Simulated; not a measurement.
# O12Ho, LDA: a self-consistent calculation at fixed positions

Program: an electronic-structure code (development build), plane waves with its own PAW datasets. The system is an isolated atom, molecule or cluster in a periodic box.

## Input

Lengths are in Å, energies in eV and positions fractional. Keys for the starting density, mixing and convergence are left out.

```yaml
crystal:
  lattice:
    - [15.43499, 0.0, 0.0]
    - [0.0, 15.876134, 0.0]
    - [0.0, 0.0, 15.083947]
  atoms:
    - { symbol: O, position: [0.470656577, 0.592638795, 0.64918229] }
    - { symbol: O, position: [0.337595076, 0.509341186, 0.572924174] }
    - { symbol: O, position: [0.378135634, 0.586658578, 0.417746415] }
    - { symbol: O, position: [0.508862388, 0.671785543, 0.500669369] }
    - { symbol: O, position: [0.464242209, 0.413004849, 0.654548202] }
    - { symbol: O, position: [0.621842834, 0.417189887, 0.584053505] }
    - { symbol: O, position: [0.64258107, 0.581048879, 0.577794704] }
    - { symbol: O, position: [0.369346871, 0.425867934, 0.425561426] }
    - { symbol: O, position: [0.489313681, 0.328214457, 0.51351012] }
    - { symbol: O, position: [0.519959973, 0.409350271, 0.345451798] }
    - { symbol: O, position: [0.5315443, 0.580240278, 0.34717945] }
    - { symbol: O, position: [0.662404924, 0.498590412, 0.437548118] }
    - { symbol: Ho, position: [0.49205292, 0.499365683, 0.506317732] }
kpoints:
  mp_grid: { grid: [1, 1, 1], shift: [0.0, 0.0, 0.0] }
magnetization:
  spin_polarized: false
scf:
  occupations: { method: gaussian, width: 0.109 }
  lower_state_search: "off"
hamiltonian:
  pseudopotentials: { kind: paw }
  xc: lda
basis:
  ecutwfc: 420
```

## Result

- Free energy: -17693.2885 eV per cell, -1361.0222 eV per atom (its zero depends on the PAW datasets)
- Energy extrapolated to zero smearing: -17693.0159 eV per cell
- Valence electrons: 93
- k-points at the start of the run: 1
- Spin: not polarised

Electrons near each atom are the smooth valence density's integral over a sphere (radii in Å: O 0.95, Ho 1.40). The spheres may overlap, only waves up to 11 Å⁻¹ are summed, and the values aren't ionic charges.

| Atom | Electrons |
|---|---|
| O 1 | 5.05 |
| O 2 | 5.05 |
| O 3 | 5.04 |
| O 4 | 5.03 |
| O 5 | 5.04 |
| O 6 | 5.03 |
| O 7 | 5.01 |
| O 8 | 5.05 |
| O 9 | 5.03 |
| O 10 | 5.02 |
| O 11 | 5.02 |
| O 12 | 5.02 |
| Ho 13 | 18.56 |

Long-wave Fourier components of the smooth valence density, as its integral over the cell times exp(-iG·r), in electrons:

| h k l | d, Å | Re | Im |
|---|---|---|---|
| 0 1 0 | 15.876 | -78.7 | 0.41 |
| 1 0 0 | 15.435 | -77.9 | -1.32 |
| 0 0 1 | 15.084 | -77.2 | 1.78 |
| 1 1 0 | 11.067 | 64.5 | 1.22 |
| 1 -1 0 | 11.067 | 65.6 | 1.20 |
| 0 1 1 | 10.935 | 65.6 | -1.82 |
| 0 1 -1 | 10.935 | 64.9 | 0.78 |
| 1 0 1 | 10.788 | 63.7 | -0.27 |
| 1 0 -1 | 10.788 | 64.6 | 2.35 |
| 1 1 1 | 8.923 | -53.3 | 0.02 |
| 1 1 -1 | 8.923 | -52.4 | -1.64 |
| 1 -1 1 | 8.923 | -53.6 | -0.19 |
| 1 -1 -1 | 8.923 | -54.3 | -2.08 |
| 0 2 0 | 7.938 | 46.3 | -0.64 |

This state isn't known to be the ground state.
